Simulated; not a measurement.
# Cr4O6, r2SCANh: a self-consistent calculation at fixed positions

Program: an electronic-structure code (development build), plane waves with its own PAW datasets. The cell is strained, with displaced atoms. It was generated, and needn't be a real material.

## Input

Lengths are in Å, energies in eV and positions fractional. Keys for the starting density, mixing and convergence are left out.

```yaml
crystal:
  lattice:
    - [5.47523534, -0.00105685, 0.00511983]
    - [3.13959623, 4.50076041, -0.00918315]
    - [3.14405178, 1.62887994, 4.17666772]
  atoms:
    - { symbol: Cr, position: [0.11546941, 0.09730595, 0.10452433] }
    - { symbol: Cr, position: [0.41188616, 0.38250649, 0.40461026] }
    - { symbol: Cr, position: [0.90242091, 0.8898973, 0.90118] }
    - { symbol: Cr, position: [0.58410553, 0.61984321, 0.60259452] }
    - { symbol: O, position: [0.68933386, 0.79666847, 0.26215202] }
    - { symbol: O, position: [0.2565946, 0.69383603, 0.78488259] }
    - { symbol: O, position: [0.79547412, 0.26292745, 0.69388083] }
    - { symbol: O, position: [0.30199429, 0.19753138, 0.73762512] }
    - { symbol: O, position: [0.74644569, 0.30093494, 0.19724866] }
    - { symbol: O, position: [0.19220239, 0.77100052, 0.2867633] }
kpoints:
  mp_grid: { grid: [3, 3, 3], shift: [0, 0, 0] }
magnetization:
  spin_polarized: false
scf:
  occupations: { method: methfessel_paxton, width: 0.0738 }
hamiltonian:
  pseudopotentials: { kind: paw }
  xc: r2scanh
total_charge: -1
basis:
  ecutwfc: 500
```

## Result

The hybrid ran on the mesh above. Its free energy and density were then corrected to a 4×4×4 mesh, by adding the change that an r2SCAN run showed between the two meshes.

- Free energy: -16902.2829 eV per cell, -1690.2283 eV per atom (its zero depends on the PAW datasets)
- Valence electrons: 93
- k-points at the start of the run: 14
- Spin: not polarised

Electrons near each atom are the smooth valence density's integral over a sphere (radii in Å: Cr 1.40, O 0.95). The spheres may overlap, only waves up to 11 Å⁻¹ are summed, and the values aren't ionic charges.

| Atom | Electrons |
|---|---|
| Cr 1 | 18.25 |
| Cr 2 | 18.24 |
| Cr 3 | 17.45 |
| Cr 4 | 19.03 |
| O 5 | 6.48 |
| O 6 | 6.69 |
| O 7 | 6.20 |
| O 8 | 6.52 |
| O 9 | 6.43 |
| O 10 | 6.46 |

Long-wave Fourier components of the smooth valence density, as its integral over the cell times exp(-iG·r), in electrons:

| h k l | d, Å | Re | Im |
|---|---|---|---|
| 1 1 1 | 4.634 | -0.93 | 0.19 |
| 0 1 0 | 4.197 | 1.37 | 0.74 |
| 0 0 1 | 4.178 | -1.19 | 0.06 |
| 1 0 0 | 4.175 | -2.26 | -1.12 |
| 1 0 1 | 3.716 | 22.9 | -0.73 |
| 1 1 0 | 3.708 | 20.2 | -1.06 |
| 0 1 1 | 3.705 | 18.8 | -0.91 |
| 1 2 1 | 2.729 | -37.8 | -1.86 |
| 1 1 2 | 2.722 | -36.9 | 0.28 |
| 2 1 1 | 2.721 | -36.0 | 1.00 |
| 0 1 -1 | 2.538 | 24.9 | 2.16 |
| 1 -1 0 | 2.536 | 24.8 | -2.17 |
| 1 0 -1 | 2.525 | 25.2 | 0.12 |
| 2 1 2 | 2.349 | 0.11 | 1.28 |

This state isn't known to be the ground state.
